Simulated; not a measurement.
# RhSm, PBE +U: a self-consistent calculation at fixed positions

Program: an electronic-structure code (development build), plane waves with its own PAW datasets. The cell matches entry 2310183 of the Crystallography Open Database, at 0.977 times its volume per atom.

## Input

Lengths are in Å, energies in eV and positions fractional. Keys for the starting density, mixing and convergence are left out.

```yaml
crystal:
  lattice:
    - [3.4372486, 0.0, 0.0]
    - [0.0, 3.4372486, 0.0]
    - [0.0, 0.0, 3.4372486]
  atoms:
    - { symbol: Rh, position: [0.0, 0.0, 0.0], spin: 1.0 }
    - { symbol: Sm, position: [0.5, 0.5, 0.5], spin: 5.0 }
kpoints:
  mp_grid: { grid: [5, 5, 5], shift: [0.5, 0.5, 0.5] }
magnetization:
  spin_polarized: true
scf:
  occupations: { method: fermi_dirac, width: 0.0332 }
hamiltonian:
  pseudopotentials: { kind: paw }
  xc: pbe
  hubbard:
    projectors: all-electron-ortho-atomic
    sites:
      - { species: Rh, l: d, u: 4.8, j: 0.8 }
      - { species: Sm, l: f, u: 5.8, j: 0.77 }
basis:
  ecutwfc: 420
```

## Result

- Free energy: -14645.0476 eV per cell, -7322.5238 eV per atom (its zero depends on the PAW datasets)
- Energy extrapolated to zero smearing: -14645.0439 eV per cell
- Valence electrons: 33
- k-points at the start of the run: 63 (the crystal's symmetry wasn't imposed)
- Spin: collinear
- Total spin moment of the cell: about 5.0 μB

Electrons near each atom are the smooth valence density's integral over a sphere (radii in Å: Rh 1.40, Sm 1.40). The spheres may overlap, only waves up to 11 Å⁻¹ are summed, and the values aren't ionic charges. The spin moments are the program's own, from other spheres that don't overlap.

| Atom | Electrons | Spin moment, μB |
|---|---|---|
| Rh 1 | 16.36 | -0.61 |
| Sm 2 | 13.78 | 5.29 |

Long-wave Fourier components of the smooth valence density, as its integral over the cell times exp(-iG·r), in electrons:

| h k l | d, Å | Re | Im |
|---|---|---|---|
| 0 0 1 | 3.437 | 2.24 | 0.00 |
| 0 1 0 | 3.437 | 2.26 | 0.00 |
| 1 0 0 | 3.437 | 2.26 | 0.00 |
| 0 1 1 | 2.430 | 15.5 | 0.00 |
| 0 1 -1 | 2.430 | 15.5 | 0.00 |
| 1 0 1 | 2.430 | 15.5 | 0.00 |
| 1 0 -1 | 2.430 | 15.5 | 0.00 |
| 1 1 0 | 2.430 | 15.5 | 0.00 |
| 1 -1 0 | 2.430 | 15.5 | 0.00 |
| 1 1 1 | 1.984 | 1.55 | 0.00 |
| 1 1 -1 | 1.984 | 1.53 | 0.00 |
| 1 -1 1 | 1.984 | 1.55 | 0.00 |
| 1 -1 -1 | 1.984 | 1.53 | 0.00 |
| 0 0 2 | 1.719 | 8.76 | 0.00 |

This state isn't known to be the ground state. An open f shell has many self-consistent states, and a run often ends in a higher one.
